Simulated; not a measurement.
# Sb8B4Ni2, PBE: a self-consistent calculation at fixed positions

Program: an electronic-structure code (development build), plane waves with its own PAW datasets. The cell is a known structure type with other elements put in, then strained and with its atoms displaced. It was generated, and needn't be a real material.

## Input

Lengths are in Å, energies in eV and positions fractional. Keys for the starting density, mixing and convergence are left out.

```yaml
crystal:
  lattice:
    - [6.108491, 3.726835, -0.038888]
    - [6.143004, -3.784614, -0.098856]
    - [1.905179, -0.054343, -5.937781]
  atoms:
    - { symbol: Sb, position: [0.498549, 0.802022, 0.018468] }
    - { symbol: Sb, position: [0.198596, 0.507531, 0.475315] }
    - { symbol: Sb, position: [0.517344, 0.193655, 0.978688] }
    - { symbol: Sb, position: [0.792173, 0.499801, 0.530675] }
    - { symbol: B, position: [0.918788, 0.702396, 0.361444] }
    - { symbol: B, position: [0.290611, 0.083755, 0.132529] }
    - { symbol: B, position: [0.08352, 0.292562, 0.629971] }
    - { symbol: B, position: [0.70873, 0.925303, 0.859714] }
    - { symbol: Ni, position: [0.346217, 0.641676, 0.750112] }
    - { symbol: Ni, position: [0.650531, 0.368477, 0.247223] }
    - { symbol: Sb, position: [0.966903, 0.770803, 0.016283] }
    - { symbol: Sb, position: [0.213978, 0.045437, 0.470707] }
    - { symbol: Sb, position: [0.040329, 0.219175, 0.973436] }
    - { symbol: Sb, position: [0.770458, 0.942148, 0.52331] }
kpoints:
  mp_grid: { grid: [3, 3, 3], shift: [0.5, 0.5, 0.5] }
magnetization:
  spin_polarized: false
scf:
  occupations: { method: fermi_dirac }
  lower_state_search: "off"
hamiltonian:
  pseudopotentials: { kind: paw }
  xc: pbe
basis:
  ecutwfc: 420
```

## Result

- Free energy: -64164.6186 eV per cell, -4583.1870 eV per atom (its zero depends on the PAW datasets)
- Energy extrapolated to zero smearing: -64164.5069 eV per cell
- Valence electrons: 168
- k-points at the start of the run: 14
- Spin: not polarised

Electrons near each atom are the smooth valence density's integral over a sphere (radii in Å: Sb 1.40, B 1.15, Ni 1.38). The spheres may overlap, only waves up to 11 Å⁻¹ are summed, and the values aren't ionic charges.

| Atom | Electrons |
|---|---|
| Sb 1 | 13.48 |
| Sb 2 | 13.54 |
| Sb 3 | 13.50 |
| Sb 4 | 13.52 |
| B 5 | 3.74 |
| B 6 | 3.64 |
| B 7 | 3.66 |
| B 8 | 3.72 |
| Ni 9 | 17.28 |
| Ni 10 | 17.24 |
| Sb 11 | 13.46 |
| Sb 12 | 13.46 |
| Sb 13 | 13.47 |
| Sb 14 | 13.49 |

Long-wave Fourier components of the smooth valence density, as its integral over the cell times exp(-iG·r), in electrons:

| h k l | d, Å | Re | Im |
|---|---|---|---|
| 0 1 0 | 6.320 | -7.40 | 2.35 |
| 1 0 0 | 6.297 | -4.76 | 0.92 |
| 0 0 1 | 5.915 | 0.55 | 1.03 |
| 1 1 0 | 5.812 | 6.91 | -0.78 |
| 1 1 1 | 5.013 | -0.89 | 0.37 |
| 0 1 1 | 4.782 | -1.81 | -0.89 |
| 1 0 1 | 4.698 | 2.48 | 0.90 |
| 1 0 -1 | 4.007 | -30.6 | 0.05 |
| 0 1 -1 | 3.968 | 31.8 | -1.56 |
| 1 -1 0 | 3.755 | -2.01 | -0.46 |
| 1 1 -1 | 3.614 | 4.28 | 0.59 |
| 1 2 0 | 3.449 | -33.6 | -1.07 |
| 1 2 1 | 3.443 | -31.3 | 0.48 |
| 2 1 0 | 3.438 | -23.9 | -2.19 |

This state isn't known to be the ground state.
